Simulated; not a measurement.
# Mn3ZnN, a composed functional: a self-consistent calculation at fixed positions

Program: an electronic-structure code (development build), plane waves with its own PAW datasets. The cell is strained, with displaced atoms. It was generated, and needn't be a real material.

## Input

Lengths are in Å, energies in eV and positions fractional. Keys for the starting density, mixing and convergence are left out.

```yaml
crystal:
  lattice:
    - [3.901897, -0.010258, 0.039702]
    - [-0.010258, 4.010794, 0.024975]
    - [0.039702, 0.024975, 3.902536]
  atoms:
    - { symbol: Mn, position: [0.979539, 0.515861, 0.465661] }
    - { symbol: Mn, position: [0.50946, 0.022807, 0.505611] }
    - { symbol: Mn, position: [0.499921, 0.520246, 0.985237] }
    - { symbol: Zn, position: [0.042079, 0.026183, 0.973787] }
    - { symbol: "N", position: [0.510355, 0.534851, 0.550893] }
kpoints:
  mp_grid: { grid: [5, 5, 5], shift: [0.5, 0.0, 0.5] }
magnetization:
  spin_polarized: false
scf:
  occupations: { method: methfessel_paxton, width: 0.0153 }
  lower_state_search: "off"
hamiltonian:
  pseudopotentials: { kind: paw }
  xc: { exchange: r2scan, correlation: pbe }
basis:
  ecutwfc: 500
```

## Result

- Free energy: -15418.0447 eV per cell, -3083.6089 eV per atom (its zero depends on the PAW datasets)
- Energy extrapolated to zero smearing: -15418.0447 eV per cell
- Valence electrons: 62
- k-points at the start of the run: 63
- Spin: not polarised

Electrons near each atom are the smooth valence density's integral over a sphere (radii in Å: Mn 1.40, Zn 1.40, N 1.02). The spheres may overlap, only waves up to 11 Å⁻¹ are summed, and the values aren't ionic charges.

| Atom | Electrons |
|---|---|
| Mn 1 | 14.84 |
| Mn 2 | 14.75 |
| Mn 3 | 15.20 |
| Zn 4 | 11.35 |
| N 5 | 5.27 |

Long-wave Fourier components of the smooth valence density, as its integral over the cell times exp(-iG·r), in electrons:

| h k l | d, Å | Re | Im |
|---|---|---|---|
| 0 1 0 | 4.011 | -6.27 | 0.27 |
| 0 0 1 | 3.902 | -5.90 | 1.77 |
| 1 0 0 | 3.901 | -6.60 | 0.00 |
| 0 1 1 | 2.814 | 0.93 | 1.63 |
| 1 -1 0 | 2.804 | 1.43 | -2.18 |
| 1 1 0 | 2.789 | 0.55 | -3.84 |
| 1 0 1 | 2.787 | 1.61 | -7.30 |
| 0 1 -1 | 2.779 | 0.64 | -2.12 |
| 1 0 -1 | 2.731 | 0.51 | -1.01 |
| 1 1 1 | 2.295 | 29.7 | -0.57 |
| 1 -1 1 | 2.283 | 28.9 | 6.81 |
| 1 -1 -1 | 2.271 | 29.7 | -1.62 |
| 1 1 -1 | 2.244 | 27.8 | -8.74 |
| 0 2 0 | 2.005 | 29.8 | -8.47 |

This state isn't known to be the ground state.
